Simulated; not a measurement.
# O8P2Lu2, r2SCAN: a self-consistent calculation at fixed positions

Program: an electronic-structure code (development build), plane waves with its own PAW datasets. The cell is a slab in vacuum. It was generated, and needn't be a real material.

## Input

Lengths are in Å, energies in eV and positions fractional. Keys for the starting density, mixing and convergence are left out.

```yaml
crystal:
  lattice:
    - [6.121999, 0.0, 0.0]
    - [1.767217, -4.167406, 0.0]
    - [0.0, 0.0, 20.47833168]
  atoms:
    - { symbol: O, position: [0.764836, 0.885393, 0.44717546] }
    - { symbol: O, position: [0.069728, 0.120139, 0.58492713] }
    - { symbol: O, position: [0.669096, 0.389267, 0.51359462] }
    - { symbol: O, position: [0.221845, 0.719744, 0.47692015] }
    - { symbol: O, position: [0.099813, 0.171107, 0.44477184] }
    - { symbol: O, position: [0.499687, 0.085337, 0.50928981] }
    - { symbol: O, position: [0.876719, 0.813918, 0.58045951] }
    - { symbol: O, position: [0.63609, 0.348878, 0.41507288] }
    - { symbol: P, position: [0.642163, 0.181913, 0.47144218] }
    - { symbol: P, position: [0.219267, 0.883979, 0.42175571] }
    - { symbol: Lu, position: [0.498229, 0.733819, 0.57276145] }
    - { symbol: Lu, position: [0.069357, 0.449414, 0.52001099] }
kpoints:
  mp_grid: { grid: [3, 4, 1], shift: [0.5, 0.5, 0.0] }
magnetization:
  spin_polarized: false
scf:
  occupations: { method: methfessel_paxton, width: 0.0357 }
  lower_state_search: "off"
hamiltonian:
  pseudopotentials: { kind: paw }
  xc: r2scan
efield:
  axis: 3
  dipole_correction: true
basis:
  ecutwfc: 500
```

## Result

- Free energy: -35544.9107 eV per cell, -2962.0759 eV per atom (its zero depends on the PAW datasets)
- Energy extrapolated to zero smearing: -35544.9105 eV per cell
- Valence electrons: 108
- k-points at the start of the run: 6
- Spin: not polarised

Electrons near each atom are the smooth valence density's integral over a sphere (radii in Å: O 0.95, P 1.39, Lu 1.40). The spheres may overlap, only waves up to 11 Å⁻¹ are summed, and the values aren't ionic charges.

| Atom | Electrons |
|---|---|
| O 1 | 6.08 |
| O 2 | 5.55 |
| O 3 | 6.33 |
| O 4 | 6.27 |
| O 5 | 6.31 |
| O 6 | 6.25 |
| O 7 | 5.55 |
| O 8 | 6.00 |
| P 9 | 14.25 |
| P 10 | 9.33 |
| Lu 11 | 23.13 |
| Lu 12 | 23.69 |

Long-wave Fourier components of the smooth valence density, as its integral over the cell times exp(-iG·r), in electrons:

| h k l | d, Å | Re | Im |
|---|---|---|---|
| 0 0 1 | 20.478 | -100 | 9.64 |
| 0 0 2 | 10.239 | 79.6 | -17.1 |
| 0 0 3 | 6.826 | -51.6 | 20.8 |
| 1 0 0 | 5.636 | 0.06 | -2.62 |
| 1 0 1 | 5.434 | 0.08 | 0.31 |
| 1 0 -1 | 5.434 | -2.06 | 5.61 |
| 0 0 4 | 5.120 | 23.5 | -20.2 |
| 1 0 2 | 4.938 | 1.57 | 1.06 |
| 1 0 -2 | 4.938 | 5.57 | -8.89 |
| 1 0 3 | 4.346 | -4.54 | -1.27 |
| 1 0 -3 | 4.346 | -9.76 | 11.8 |
| 1 1 0 | 4.233 | -7.66 | -14.6 |
| 0 1 0 | 4.167 | -9.06 | 7.89 |
| 1 1 1 | 4.145 | 16.9 | 7.56 |

This state isn't known to be the ground state.
